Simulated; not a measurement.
# InAl3, r2SCAN: a self-consistent calculation at fixed positions

Program: an electronic-structure code (development build), plane waves with its own PAW datasets. The cell is a known structure type with other elements put in, then strained and with its atoms displaced. It was generated, and needn't be a real material.

## Input

Lengths are in Å, energies in eV and positions fractional. Keys for the starting density, mixing and convergence are left out.

```yaml
crystal:
  lattice:
    - [3.985124, -0.002573, -0.104823]
    - [-0.002573, 3.965568, -0.009011]
    - [-0.104823, -0.009011, 4.166381]
  atoms:
    - { symbol: In, position: [0.981566, 0.955274, 0.053415] }
    - { symbol: Al, position: [0.985366, 0.472699, 0.502698] }
    - { symbol: Al, position: [0.482764, 0.953555, 0.528747] }
    - { symbol: Al, position: [0.514384, 0.454793, 0.077222] }
kpoints:
  mp_grid: { grid: [5, 5, 4], shift: [0.5, 0.5, 0.0] }
magnetization:
  spin_polarized: false
scf:
  occupations: { method: fermi_dirac }
  lower_state_search: "off"
hamiltonian:
  pseudopotentials: { kind: paw }
  xc: r2scan
basis:
  ecutwfc: 500
```

## Result

- Free energy: -7231.7948 eV per cell, -1807.9487 eV per atom (its zero depends on the PAW datasets)
- Energy extrapolated to zero smearing: -7231.7776 eV per cell
- Valence electrons: 22
- k-points at the start of the run: 51
- Spin: not polarised

Electrons near each atom are the smooth valence density's integral over a sphere (radii in Å: In 1.40, Al 1.40). The spheres may overlap, only waves up to 11 Å⁻¹ are summed, and the values aren't ionic charges.

| Atom | Electrons |
|---|---|
| In 1 | 11.79 |
| Al 2 | 2.25 |
| Al 3 | 2.19 |
| Al 4 | 2.26 |

Long-wave Fourier components of the smooth valence density, as its integral over the cell times exp(-iG·r), in electrons:

| h k l | d, Å | Re | Im |
|---|---|---|---|
| 0 0 1 | 4.162 | 7.57 | -3.52 |
| 1 0 0 | 3.981 | 8.05 | 1.18 |
| 0 1 0 | 3.966 | 7.73 | 2.38 |
| 1 0 -1 | 2.954 | 6.30 | 3.17 |
| 0 1 -1 | 2.877 | 5.74 | 3.80 |
| 0 1 1 | 2.865 | 6.89 | -0.28 |
| 1 -1 0 | 2.812 | 6.70 | -1.25 |
| 1 1 0 | 2.808 | 6.31 | 2.58 |
| 1 0 1 | 2.806 | 6.71 | -1.40 |
| 1 1 -1 | 2.371 | 4.45 | 3.98 |
| 1 -1 -1 | 2.366 | 5.88 | 1.00 |
| 1 -1 1 | 2.295 | 4.87 | -2.67 |
| 1 1 1 | 2.286 | 5.51 | 0.34 |
| 0 0 2 | 2.081 | 3.55 | -2.92 |

This state isn't known to be the ground state.
